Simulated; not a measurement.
# Bi4FeSe7, PBEsol: a self-consistent calculation at fixed positions

Program: an electronic-structure code (development build), plane waves with its own PAW datasets. The cell is a known structure type with other elements put in, then strained and with its atoms displaced. It was generated, and needn't be a real material.

## Input

Lengths are in Å, energies in eV and positions fractional. Keys for the starting density, mixing and convergence are left out.

```yaml
crystal:
  lattice:
    - [0.005531, 3.940388, -0.0006]
    - [6.424157, -1.9613, -0.038658]
    - [3.026928, 0.005824, -11.873277]
  atoms:
    - { symbol: Bi, position: [0.028253, 0.192831, 0.073512] }
    - { symbol: Bi, position: [0.886832, 0.775826, 0.917668] }
    - { symbol: Bi, position: [0.341938, 0.618006, 0.329001] }
    - { symbol: Bi, position: [0.646013, 0.354127, 0.650927] }
    - { symbol: Fe, position: [0.937282, 0.954911, 0.521112] }
    - { symbol: Se, position: [0.951666, 0.899674, 0.280959] }
    - { symbol: Se, position: [0.028642, 0.947826, 0.721552] }
    - { symbol: Se, position: [0.17488, 0.44063, 0.873137] }
    - { symbol: Se, position: [0.830702, 0.478709, 0.145763] }
    - { symbol: Se, position: [0.411569, 0.721874, 0.540956] }
    - { symbol: Se, position: [0.680473, 0.288285, 0.446564] }
    - { symbol: Se, position: [0.492005, 0.996191, 0.992516] }
kpoints:
  mp_grid: { grid: [5, 3, 2], shift: [0.0, 0.0, 0.5] }
magnetization:
  spin_polarized: false
scf:
  occupations: { method: fermi_dirac }
  lower_state_search: "off"
hamiltonian:
  pseudopotentials: { kind: paw }
  xc: pbesol
basis:
  ecutwfc: 420
```

## Result

- Free energy: -91384.7690 eV per cell, -7615.3974 eV per atom (its zero depends on the PAW datasets)
- Energy extrapolated to zero smearing: -91384.6404 eV per cell
- Valence electrons: 188
- k-points at the start of the run: 15
- Spin: not polarised

Electrons near each atom are the smooth valence density's integral over a sphere (radii in Å: Bi 1.40, Fe 1.40, Se 1.40). The spheres may overlap, only waves up to 11 Å⁻¹ are summed, and the values aren't ionic charges.

| Atom | Electrons |
|---|---|
| Bi 1 | 12.99 |
| Bi 2 | 12.90 |
| Bi 3 | 12.80 |
| Bi 4 | 12.64 |
| Fe 5 | 15.55 |
| Se 6 | 15.09 |
| Se 7 | 15.13 |
| Se 8 | 14.99 |
| Se 9 | 14.99 |
| Se 10 | 15.12 |
| Se 11 | 14.97 |
| Se 12 | 15.24 |

Long-wave Fourier components of the smooth valence density, as its integral over the cell times exp(-iG·r), in electrons:

| h k l | d, Å | Re | Im |
|---|---|---|---|
| 0 0 1 | 11.855 | -4.99 | 0.20 |
| 0 1 0 | 6.218 | 9.55 | 9.71 |
| 0 1 1 | 6.188 | -0.78 | -1.78 |
| 0 0 2 | 5.927 | 24.2 | -0.28 |
| 0 1 -1 | 5.010 | -3.80 | -16.5 |
| 0 1 2 | 4.963 | -2.08 | -12.7 |
| 0 0 3 | 3.952 | -1.31 | 12.2 |
| 0 1 -2 | 3.833 | 24.1 | -2.07 |
| 0 1 3 | 3.798 | -13.5 | 1.82 |
| 1 0 0 | 3.759 | 24.9 | 14.4 |
| 1 -1 0 | 3.753 | 8.19 | -0.42 |
| 1 0 1 | 3.665 | 24.3 | -8.92 |
| 1 -1 -1 | 3.659 | -10.1 | -6.16 |
| 1 0 -1 | 3.507 | 4.13 | -6.70 |

This state isn't known to be the ground state.
